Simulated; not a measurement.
# Hf4Ge8, PBE: a self-consistent calculation at fixed positions

Program: an electronic-structure code (development build), plane waves with its own PAW datasets. The cell is strained, with displaced atoms. It was generated, and needn't be a real material.

## Input

Lengths are in Å, energies in eV and positions fractional. Keys for the starting density, mixing and convergence are left out.

```yaml
crystal:
  lattice:
    - [3.715419, 0.060394, 0.040997]
    - [1.73896, -7.415519, -0.034027]
    - [-0.08123, -0.054944, -7.528943]
  atoms:
    - { symbol: Hf, position: [0.103392, 0.799804, 0.383867] }
    - { symbol: Hf, position: [0.089797, 0.792116, 0.885822] }
    - { symbol: Hf, position: [0.925064, 0.198508, 0.13886] }
    - { symbol: Hf, position: [0.898981, 0.221298, 0.636802] }
    - { symbol: Ge, position: [0.766735, 0.494887, 0.370109] }
    - { symbol: Ge, position: [0.736731, 0.488676, 0.866482] }
    - { symbol: Ge, position: [0.266789, 0.477604, 0.116655] }
    - { symbol: Ge, position: [0.228751, 0.497658, 0.627294] }
    - { symbol: Ge, position: [0.460344, 0.116003, 0.368601] }
    - { symbol: Ge, position: [0.466543, 0.099718, 0.879383] }
    - { symbol: Ge, position: [0.562296, 0.886289, 0.127579] }
    - { symbol: Ge, position: [0.538035, 0.876105, 0.626313] }
kpoints:
  mp_grid: { grid: [5, 3, 3], shift: [0.5, 0.5, 0.5] }
magnetization:
  spin_polarized: false
scf:
  occupations: { method: fermi_dirac }
  lower_state_search: "off"
hamiltonian:
  pseudopotentials: { kind: paw }
  xc: pbe
basis:
  ecutwfc: 420
```

## Result

- Free energy: -97249.8995 eV per cell, -8104.1583 eV per atom (its zero depends on the PAW datasets)
- Energy extrapolated to zero smearing: -97249.8478 eV per cell
- Valence electrons: 216
- k-points at the start of the run: 23
- Spin: not polarised

Electrons near each atom are the smooth valence density's integral over a sphere (radii in Å: Hf 1.40, Ge 1.40). The spheres may overlap, only waves up to 11 Å⁻¹ are summed, and the values aren't ionic charges.

| Atom | Electrons |
|---|---|
| Hf 1 | 24.08 |
| Hf 2 | 24.06 |
| Hf 3 | 24.19 |
| Hf 4 | 24.12 |
| Ge 5 | 13.11 |
| Ge 6 | 13.23 |
| Ge 7 | 13.16 |
| Ge 8 | 13.23 |
| Ge 9 | 13.35 |
| Ge 10 | 13.32 |
| Ge 11 | 13.37 |
| Ge 12 | 13.26 |

Long-wave Fourier components of the smooth valence density, as its integral over the cell times exp(-iG·r), in electrons:

| h k l | d, Å | Re | Im |
|---|---|---|---|
| 0 0 1 | 7.527 | 0.90 | -0.29 |
| 0 1 0 | 7.442 | 13.1 | -2.37 |
| 0 1 1 | 5.330 | 0.66 | -4.79 |
| 0 1 -1 | 5.255 | 3.95 | 3.88 |
| 0 0 2 | 3.764 | -3.30 | 0.11 |
| 0 2 0 | 3.721 | -18.3 | 8.69 |
| 1 0 0 | 3.630 | 24.4 | 0.00 |
| 1 1 0 | 3.576 | 18.4 | -2.33 |
| 0 1 2 | 3.378 | -44.6 | 12.4 |
| 0 2 1 | 3.355 | 1.06 | -2.94 |
| 0 1 -2 | 3.340 | 44.6 | 7.80 |
| 0 2 -1 | 3.317 | 5.64 | -0.83 |
| 1 0 -1 | 3.301 | 0.33 | 0.15 |
| 1 1 -1 | 3.252 | -0.45 | 2.71 |

This state isn't known to be the ground state.
